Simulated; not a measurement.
# Si4Gd4Co2, PBE: a self-consistent calculation at fixed positions

Program: an electronic-structure code (development build), plane waves with its own PAW datasets. The cell is strained, with displaced atoms. It was generated, and needn't be a real material.

## Input

Lengths are in Å, energies in eV and positions fractional. Keys for the starting density, mixing and convergence are left out.

```yaml
crystal:
  lattice:
    - [0.054814, 4.176841, 0.020489]
    - [5.309758, -2.018876, -0.079151]
    - [-0.241468, 2.040073, -8.852217]
  atoms:
    - { symbol: Si, position: [0.344758, 0.305236, 0.570331] }
    - { symbol: Si, position: [0.717117, 0.740147, 0.417253] }
    - { symbol: Gd, position: [0.194237, 0.244516, 0.888678] }
    - { symbol: Gd, position: [0.785934, 0.71166, 0.104495] }
    - { symbol: Gd, position: [0.996374, 0.688893, 0.701897] }
    - { symbol: Gd, position: [0.962949, 0.26984, 0.303718] }
    - { symbol: Co, position: [0.266292, 0.943009, 0.383643] }
    - { symbol: Co, position: [0.719301, 0.091777, 0.62456] }
    - { symbol: Si, position: [0.508947, 0.89342, 0.881939] }
    - { symbol: Si, position: [0.486937, 0.188049, 0.119796] }
kpoints:
  mp_grid: { grid: [5, 4, 2], shift: [0.0, 0.5, 0.5] }
magnetization:
  spin_polarized: false
scf:
  occupations: { method: fermi_dirac }
  lower_state_search: "off"
hamiltonian:
  pseudopotentials: { kind: paw }
  xc: pbe
basis:
  ecutwfc: 420
```

## Result

- Free energy: -50101.4779 eV per cell, -5010.1478 eV per atom (its zero depends on the PAW datasets)
- Energy extrapolated to zero smearing: -50099.8905 eV per cell
- Valence electrons: 122
- k-points at the start of the run: 20
- Spin: not polarised

Electrons near each atom are the smooth valence density's integral over a sphere (radii in Å: Si 1.40, Gd 1.40, Co 1.39). The spheres may overlap, only waves up to 11 Å⁻¹ are summed, and the values aren't ionic charges.

| Atom | Electrons |
|---|---|
| Si 1 | 3.39 |
| Si 2 | 3.51 |
| Gd 3 | 16.00 |
| Gd 4 | 15.92 |
| Gd 5 | 15.92 |
| Gd 6 | 16.02 |
| Co 7 | 16.77 |
| Co 8 | 16.64 |
| Si 9 | 3.50 |
| Si 10 | 3.52 |

Long-wave Fourier components of the smooth valence density, as its integral over the cell times exp(-iG·r), in electrons:

| h k l | d, Å | Re | Im |
|---|---|---|---|
| 0 0 1 | 8.865 | -9.35 | 1.09 |
| 0 1 0 | 5.335 | 19.1 | -5.13 |
| 0 1 -1 | 4.606 | -16.9 | 3.17 |
| 0 1 1 | 4.537 | -15.7 | 0.95 |
| 0 0 2 | 4.432 | -11.5 | 1.16 |
| 1 0 0 | 3.844 | 22.7 | 3.67 |
| 1 0 1 | 3.818 | -0.88 | 0.33 |
| 1 -1 0 | 3.769 | 0.03 | -4.97 |
| 1 -1 1 | 3.764 | 26.7 | -2.58 |
| 0 1 -2 | 3.439 | -13.7 | -5.65 |
| 0 1 2 | 3.381 | 24.0 | 8.27 |
| 1 0 -1 | 3.293 | 0.61 | -0.20 |
| 1 0 2 | 3.245 | 25.9 | 0.73 |
| 1 -1 -1 | 3.233 | 27.3 | 2.67 |

This state isn't known to be the ground state.
